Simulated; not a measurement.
# Li4Cl4, r2SCAN: a self-consistent calculation at fixed positions

Program: an electronic-structure code (development build), plane waves with its own PAW datasets. The cell is a known structure type with other elements put in, at an estimated volume, with no exact symmetry. It was generated, and needn't be a real material.

## Input

Lengths are in Å, energies in eV and positions fractional. Keys for the starting density, mixing and convergence are left out.

```yaml
crystal:
  lattice:
    - [-2.5848605, 5.13476989, 2.62596023]
    - [2.59578247, -2.54946383, 5.22700018]
    - [2.61879056, 2.58197396, 0.00475102]
  atoms:
    - { symbol: Li, position: [0.941876, 0.984593, 0.018833] }
    - { symbol: Li, position: [0.018733, 0.528556, 0.447499] }
    - { symbol: Li, position: [0.525901, 0.750573, 0.683177] }
    - { symbol: Li, position: [0.515242, 0.231853, 0.240534] }
    - { symbol: Cl, position: [0.177174, 0.369579, 0.910902] }
    - { symbol: Cl, position: [0.243038, 0.845053, 0.427133] }
    - { symbol: Cl, position: [0.770152, 0.138176, 0.611191] }
    - { symbol: Cl, position: [0.764051, 0.6233, 0.119195] }
kpoints:
  mp_grid: { grid: [3, 3, 5], shift: [0.5, 0.5, 0.0] }
magnetization:
  spin_polarized: false
scf:
  occupations: { method: fermi_dirac }
  lower_state_search: "off"
hamiltonian:
  pseudopotentials: { kind: paw }
  xc: r2scan
basis:
  ecutwfc: 500
```

## Result

- Free energy: -5170.4009 eV per cell, -646.3001 eV per atom (its zero depends on the PAW datasets)
- Energy extrapolated to zero smearing: -5170.4009 eV per cell
- Valence electrons: 40
- k-points at the start of the run: 23
- Spin: not polarised

Electrons near each atom are the smooth valence density's integral over a sphere (radii in Å: Li 1.40, Cl 1.28). The spheres may overlap, only waves up to 11 Å⁻¹ are summed, and the values aren't ionic charges.

| Atom | Electrons |
|---|---|
| Li 1 | 2.76 |
| Li 2 | 3.02 |
| Li 3 | 2.60 |
| Li 4 | 2.44 |
| Cl 5 | 6.28 |
| Cl 6 | 6.28 |
| Cl 7 | 6.30 |
| Cl 8 | 6.30 |

Long-wave Fourier components of the smooth valence density, as its integral over the cell times exp(-iG·r), in electrons:

| h k l | d, Å | Re | Im |
|---|---|---|---|
| 0 1 0 | 6.286 | -0.85 | 0.92 |
| 1 0 0 | 5.989 | 4.13 | 1.65 |
| 1 -1 0 | 4.731 | -2.87 | 2.19 |
| 1 1 0 | 4.026 | -0.70 | -0.08 |
| 0 0 1 | 3.525 | -0.97 | -0.82 |
| 1 0 1 | 3.505 | 2.22 | 1.57 |
| 0 1 1 | 3.150 | -1.20 | -0.74 |
| 0 2 0 | 3.143 | -2.25 | -0.94 |
| 1 -1 1 | 3.113 | 0.90 | 0.32 |
| 1 1 1 | 3.012 | -7.05 | 1.30 |
| 0 1 -1 | 3.005 | -6.81 | -3.22 |
| 2 0 0 | 2.995 | -6.06 | -1.81 |
| 1 -2 0 | 2.987 | -6.60 | -0.06 |
| 2 -1 0 | 2.889 | 0.90 | 4.08 |

This state isn't known to be the ground state.
